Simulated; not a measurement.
# Gd4Ge4Ti4, PBE: a self-consistent calculation at fixed positions

Program: an electronic-structure code (development build), plane waves with its own PAW datasets. The cell matches entry 1522160 of the Crystallography Open Database, at 0.999 times its volume per atom.

## Input

Lengths are in Å, energies in eV and positions fractional. Keys for the starting density, mixing and convergence are left out.

```yaml
crystal:
  lattice:
    - [0.0, 0.0, 15.46811045]
    - [-4.06518935, 4.06518935, 0.0]
    - [2.03259468, 2.03259468, -7.73405523]
  atoms:
    - { symbol: Gd, position: [0.3252, 0.0, 0.0], spin: 7.0 }
    - { symbol: Gd, position: [0.8252, 0.5, 0.0], spin: 7.0 }
    - { symbol: Gd, position: [0.1748, 0.5, 0.0], spin: 7.0 }
    - { symbol: Gd, position: [0.6748, 0.0, 0.0], spin: 7.0 }
    - { symbol: Ge, position: [0.1214, 0.0, 0.0] }
    - { symbol: Ge, position: [0.6214, 0.5, 0.0] }
    - { symbol: Ge, position: [0.3786, 0.5, 0.0] }
    - { symbol: Ge, position: [0.8786, 0.0, 0.0] }
    - { symbol: Ti, position: [0.25, 0.75, 0.5], spin: 1.0 }
    - { symbol: Ti, position: [0.75, 0.25, 0.5], spin: 1.0 }
    - { symbol: Ti, position: [0.25, 0.25, 0.5], spin: 1.0 }
    - { symbol: Ti, position: [0.75, 0.75, 0.5], spin: 1.0 }
kpoints:
  mp_grid: { grid: [4, 3, 6], shift: [0.5, 0.5, 0.5] }
magnetization:
  spin_polarized: true
scf:
  occupations: { method: fermi_dirac, width: 0.0213 }
hamiltonian:
  pseudopotentials: { kind: paw }
  xc: pbe
basis:
  ecutwfc: 420
```

## Result

- Free energy: -64515.7151 eV per cell, -5376.3096 eV per atom (its zero depends on the PAW datasets)
- Energy extrapolated to zero smearing: -64515.7106 eV per cell
- Valence electrons: 176
- k-points at the start of the run: 24
- Spin: collinear
- Total spin moment of the cell: about 35.2 μB

Electrons near each atom are the smooth valence density's integral over a sphere (radii in Å: Gd 1.40, Ge 1.40, Ti 1.40). The spheres may overlap, only waves up to 11 Å⁻¹ are summed, and the values aren't ionic charges. The spin moments are the program's own, from other spheres that don't overlap.

| Atom | Electrons | Spin moment, μB |
|---|---|---|
| Gd 1 | 15.75 | 7.22 |
| Gd 2 | 15.75 | 7.22 |
| Gd 3 | 15.75 | 7.22 |
| Gd 4 | 15.75 | 7.22 |
| Ge 5 | 13.19 | -0.05 |
| Ge 6 | 13.19 | -0.05 |
| Ge 7 | 13.19 | -0.05 |
| Ge 8 | 13.19 | -0.05 |
| Ti 9 | 10.81 | 0.81 |
| Ti 10 | 10.81 | 0.81 |
| Ti 11 | 10.81 | 0.81 |
| Ti 12 | 10.81 | 0.81 |

Long-wave Fourier components of the smooth valence density, as its integral over the cell times exp(-iG·r), in electrons:

| h k l | d, Å | Re | Im |
|---|---|---|---|
| 2 0 -1 | 7.734 | 8.25 | 0.00 |
| 1 1 0 | 3.932 | 8.97 | 0.00 |
| 1 -1 0 | 3.932 | 8.97 | 0.00 |
| 1 -1 -1 | 3.932 | 8.98 | 0.00 |
| 1 1 -1 | 3.932 | 8.98 | 0.00 |
| 4 0 -2 | 3.867 | -25.3 | 0.00 |
| 3 -1 -1 | 3.192 | 16.6 | 0.00 |
| 3 1 -1 | 3.192 | 16.6 | 0.00 |
| 3 -1 -2 | 3.192 | 16.6 | 0.00 |
| 3 1 -2 | 3.192 | 16.6 | 0.00 |
| 0 0 1 | 2.874 | 50.0 | 0.00 |
| 0 2 0 | 2.874 | 49.9 | 0.00 |
| 2 0 0 | 2.694 | -46.9 | 0.00 |
| 2 0 -2 | 2.694 | -46.9 | 0.00 |

This state isn't known to be the ground state.
